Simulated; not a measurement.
# Cs4P6, Hartree-Fock: a self-consistent calculation at fixed positions

Program: an electronic-structure code (development build), plane waves with its own PAW datasets. The cell is a known structure type with other elements put in, at an estimated volume. It was generated, and needn't be a real material.

## Input

Lengths are in Å, energies in eV and positions fractional. Keys for the starting density, mixing and convergence are left out.

```yaml
crystal:
  lattice:
    - [-4.841395, 0.0, 4.524528]
    - [4.841395, 0.0, 4.524528]
    - [0.0, 7.346206, 4.524528]
  atoms:
    - { symbol: Cs, position: [0.718, 0.282, 0.0] }
    - { symbol: Cs, position: [0.282, 0.718, 0.0] }
    - { symbol: Cs, position: [0.75, 0.25, 0.5] }
    - { symbol: Cs, position: [0.25, 0.75, 0.5] }
    - { symbol: P, position: [0.1333, 0.1333, 0.147] }
    - { symbol: P, position: [0.2803, 0.2803, 0.853] }
    - { symbol: P, position: [0.8667, 0.8667, 0.853] }
    - { symbol: P, position: [0.7197, 0.7197, 0.147] }
    - { symbol: P, position: [0.8519, 0.8519, 0.2962] }
    - { symbol: P, position: [0.1481, 0.1481, 0.7038] }
kpoints:
  mp_grid: { grid: [2, 2, 1], shift: [0, 0, 0] }
magnetization:
  spin_polarized: false
scf:
  occupations: { method: fermi_dirac }
hamiltonian:
  pseudopotentials: { kind: paw }
  xc: hf
basis:
  ecutwfc: 420
```

## Result

The hybrid ran on the mesh above. Its free energy and density were then corrected to a 3×3×3 mesh, by adding the change that a PBE run showed between the two meshes.

- Free energy: -26881.1398 eV per cell, -2688.1140 eV per atom (its zero depends on the PAW datasets)
- Valence electrons: 66
- k-points at the start of the run: 3
- Spin: not polarised

Electrons near each atom are the smooth valence density's integral over a sphere (radii in Å: Cs 1.40, P 1.39). The spheres may overlap, only waves up to 11 Å⁻¹ are summed, and the values aren't ionic charges.

| Atom | Electrons |
|---|---|
| Cs 1 | 6.71 |
| Cs 2 | 6.71 |
| Cs 3 | 6.69 |
| Cs 4 | 6.69 |
| P 5 | 4.75 |
| P 6 | 4.76 |
| P 7 | 4.75 |
| P 8 | 4.76 |
| P 9 | 4.73 |
| P 10 | 4.73 |

Long-wave Fourier components of the smooth valence density, as its integral over the cell times exp(-iG·r), in electrons:

| h k l | d, Å | Re | Im |
|---|---|---|---|
| 0 0 1 | 7.346 | 7.95 | 0.00 |
| 0 1 0 | 6.029 | 5.86 | 0.00 |
| 0 1 1 | 6.029 | 5.86 | 0.00 |
| 1 0 0 | 6.029 | 5.86 | 0.00 |
| 1 0 1 | 6.029 | 5.86 | 0.00 |
| 1 -1 0 | 4.841 | -1.16 | 0.00 |
| 1 1 1 | 4.524 | -4.80 | 0.00 |
| 1 -1 1 | 4.043 | 5.80 | 0.00 |
| 1 -1 -1 | 4.043 | 5.80 | 0.00 |
| 0 1 2 | 3.935 | -6.55 | 0.00 |
| 0 1 -1 | 3.935 | -6.56 | 0.00 |
| 1 0 2 | 3.935 | -6.55 | 0.00 |
| 1 0 -1 | 3.935 | -6.56 | 0.00 |
| 1 1 0 | 3.853 | 10.2 | 0.00 |

This state isn't known to be the ground state.
